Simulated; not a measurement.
# Ga3Dy, PBE0: a self-consistent calculation at fixed positions

Program: an electronic-structure code (development build), plane waves with its own PAW datasets. The cell matches entry 1524226 of the Crystallography Open Database, at 1.026 times its volume per atom.

## Input

Lengths are in Å, energies in eV and positions fractional. Keys for the starting density, mixing and convergence are left out.

```yaml
crystal:
  lattice:
    - [4.308367, 0.0, 0.0]
    - [0.0, 4.308367, 0.0]
    - [0.0, 0.0, 4.308367]
  atoms:
    - { symbol: Ga, position: [0.0, 0.5, 0.5] }
    - { symbol: Ga, position: [0.5, 0.0, 0.5] }
    - { symbol: Ga, position: [0.5, 0.5, 0.0] }
    - { symbol: Dy, position: [0.0, 0.0, 0.0] }
kpoints:
  mp_grid: { grid: [3, 3, 3], shift: [0, 0, 0] }
magnetization:
  spin_polarized: false
scf:
  occupations: { method: fermi_dirac, width: 0.0815 }
hamiltonian:
  pseudopotentials: { kind: paw }
  xc: pbe0
basis:
  ecutwfc: 420
```

## Result

The hybrid ran on the mesh above. Its free energy and density were then corrected to a 4×4×4 mesh, by adding the change that a PBE run showed between the two meshes.

- Free energy: -21950.6967 eV per cell, -5487.6742 eV per atom (its zero depends on the PAW datasets)
- Valence electrons: 59
- Spin: not polarised

Electrons near each atom are the smooth valence density's integral over a sphere (radii in Å: Ga 1.40, Dy 1.40). The spheres may overlap, only waves up to 11 Å⁻¹ are summed, and the values aren't ionic charges.

| Atom | Electrons |
|---|---|
| Ga 1 | 11.91 |
| Ga 2 | 11.91 |
| Ga 3 | 11.91 |
| Dy 4 | 18.05 |

Long-wave Fourier components of the smooth valence density, as its integral over the cell times exp(-iG·r), in electrons:

| h k l | d, Å | Re | Im |
|---|---|---|---|
| 0 0 1 | 4.308 | 4.94 | 0.00 |
| 0 1 0 | 4.308 | 4.95 | 0.00 |
| 1 0 0 | 4.308 | 4.94 | 0.00 |
| 0 1 1 | 3.046 | 3.65 | 0.00 |
| 0 1 -1 | 3.046 | 3.65 | 0.00 |
| 1 0 1 | 3.046 | 3.66 | 0.00 |
| 1 0 -1 | 3.046 | 3.66 | 0.00 |
| 1 1 0 | 3.046 | 3.65 | 0.00 |
| 1 -1 0 | 3.046 | 3.65 | 0.00 |
| 1 1 1 | 2.487 | 35.2 | 0.00 |
| 1 1 -1 | 2.487 | 35.2 | 0.00 |
| 1 -1 1 | 2.487 | 35.2 | 0.00 |
| 1 -1 -1 | 2.487 | 35.2 | 0.00 |
| 0 0 2 | 2.154 | 31.4 | 0.00 |

This state isn't known to be the ground state.
